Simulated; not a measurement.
# SbTi, PBE: a self-consistent calculation at fixed positions

Program: an electronic-structure code (development build), plane waves with its own PAW datasets. The system is an isolated atom, molecule or cluster in a periodic box.

## Input

Lengths are in Å, energies in eV and positions fractional. Keys for the starting density, mixing and convergence are left out.

```yaml
crystal:
  lattice:
    - [8.954997, 0.0, 0.0]
    - [0.0, 13.615293, 0.0]
    - [0.0, 0.0, 12.420277]
  atoms:
    - { symbol: Sb, position: [0.78467, 0.636247, 0.041062] }
    - { symbol: Ti, position: [0.842839, 0.822758, 0.291127] }
kpoints:
  mp_grid: { grid: [1, 1, 1], shift: [0.0, 0.0, 0.0] }
magnetization:
  spin_polarized: false
scf:
  occupations: { method: fermi_dirac, width: 0.0241 }
  lower_state_search: "off"
hamiltonian:
  pseudopotentials: { kind: paw }
  xc: pbe
basis:
  ecutwfc: 420
```

## Result

- Free energy: -8974.8096 eV per cell, -4487.4048 eV per atom (its zero depends on the PAW datasets)
- Energy extrapolated to zero smearing: -8974.7497 eV per cell
- Valence electrons: 27
- k-points at the start of the run: 1
- Spin: not polarised

Electrons near each atom are the smooth valence density's integral over a sphere (radii in Å: Sb 1.40, Ti 1.40). The spheres may overlap, only waves up to 11 Å⁻¹ are summed, and the values aren't ionic charges.

| Atom | Electrons |
|---|---|
| Sb 1 | 12.80 |
| Ti 2 | 10.31 |

Long-wave Fourier components of the smooth valence density, as its integral over the cell times exp(-iG·r), in electrons:

| h k l | d, Å | Re | Im |
|---|---|---|---|
| 0 1 0 | 13.615 | -4.58 | 21.4 |
| 0 0 1 | 12.420 | 11.2 | -14.8 |
| 0 1 1 | 9.176 | 2.25 | 5.55 |
| 0 1 -1 | 9.176 | -22.4 | 10.1 |
| 1 0 0 | 8.955 | 9.04 | 22.8 |
| 1 1 0 | 7.482 | -17.4 | 2.70 |
| 1 -1 0 | 7.482 | 18.6 | -12.2 |
| 1 0 1 | 7.264 | 13.3 | 4.14 |
| 1 0 -1 | 7.264 | -10.6 | 16.9 |
| 0 2 0 | 6.808 | -8.36 | -4.92 |
| 1 1 1 | 6.409 | -2.87 | -0.15 |
| 1 1 -1 | 6.409 | -16.7 | -16.2 |
| 1 -1 1 | 6.409 | 1.01 | -21.6 |
| 1 -1 -1 | 6.409 | 8.97 | 2.07 |

This state isn't known to be the ground state.
